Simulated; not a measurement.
# CeO3Mn, PBE0: a self-consistent calculation at fixed positions

Program: an electronic-structure code (development build), plane waves with its own PAW datasets. The cell is a known structure type with other elements put in, then strained and with its atoms displaced. It was generated, and needn't be a real material.

## Input

Lengths are in Å, energies in eV and positions fractional. Keys for the starting density, mixing and convergence are left out.

```yaml
crystal:
  lattice:
    - [3.78017, -0.015788, -0.005025]
    - [-0.015788, 3.791248, -0.018209]
    - [-0.005025, -0.018209, 3.78714]
  atoms:
    - { symbol: Ce, position: [0.994788, 0.001184, 0.991621], spin: 1.0 }
    - { symbol: O, position: [0.507374, 0.492618, 0.017857] }
    - { symbol: O, position: [0.996211, 0.510937, 0.516575] }
    - { symbol: O, position: [0.491213, 0.017682, 0.511793] }
    - { symbol: Mn, position: [0.515944, 0.509509, 0.508146], spin: 4.5 }
kpoints:
  mp_grid: { grid: [3, 3, 3], shift: [0, 0, 0] }
magnetization:
  spin_polarized: true
scf:
  occupations: { method: methfessel_paxton, width: 0.0147 }
  lower_state_search: full
hamiltonian:
  pseudopotentials: { kind: paw }
  xc: pbe0
basis:
  ecutwfc: 420
```

## Result

The hybrid ran on the mesh above. Its free energy and density were then corrected to a 5×5×5 mesh, by adding the change that a PBE run showed between the two meshes.

- Free energy: -12183.4095 eV per cell, -2436.6819 eV per atom (its zero depends on the PAW datasets)
- Valence electrons: 45
- k-points at the start of the run: 14
- Spin: collinear
- Total spin moment of the cell: about 2.5 μB

Electrons near each atom are the smooth valence density's integral over a sphere (radii in Å: Ce 1.40, O 0.95, Mn 1.40). The spheres may overlap, only waves up to 11 Å⁻¹ are summed, and the values aren't ionic charges. The spin moments are the program's own, from other spheres that don't overlap.

| Atom | Electrons | Spin moment, μB |
|---|---|---|
| Ce 1 | 9.21 | -0.96 |
| O 2 | 5.82 | 0.02 |
| O 3 | 5.83 | 0.02 |
| O 4 | 5.82 | 0.02 |
| Mn 5 | 16.12 | 3.24 |

Long-wave Fourier components of the smooth valence density, as its integral over the cell times exp(-iG·r), in electrons:

| h k l | d, Å | Re | Im |
|---|---|---|---|
| 0 1 0 | 3.791 | -10.3 | 0.20 |
| 0 0 1 | 3.787 | -10.3 | 1.27 |
| 1 0 0 | 3.780 | -10.3 | 1.44 |
| 0 1 -1 | 2.692 | 9.18 | -0.68 |
| 1 -1 0 | 2.688 | 9.16 | -1.72 |
| 1 0 -1 | 2.679 | 9.07 | -0.82 |
| 1 0 1 | 2.672 | 8.97 | -0.20 |
| 0 1 1 | 2.666 | 8.98 | -0.56 |
| 1 1 0 | 2.666 | 8.90 | -1.01 |
| 1 -1 1 | 2.197 | 4.32 | 0.53 |
| 1 1 -1 | 2.189 | 4.36 | 1.49 |
| 1 -1 -1 | 2.187 | 4.16 | 1.45 |
| 1 1 1 | 2.171 | 4.35 | 0.54 |
| 0 2 0 | 1.895 | 16.6 | -1.62 |

This state isn't known to be the ground state. A hybrid can settle in a wrong state on a partly filled d or f shell, so these values are doubtful.
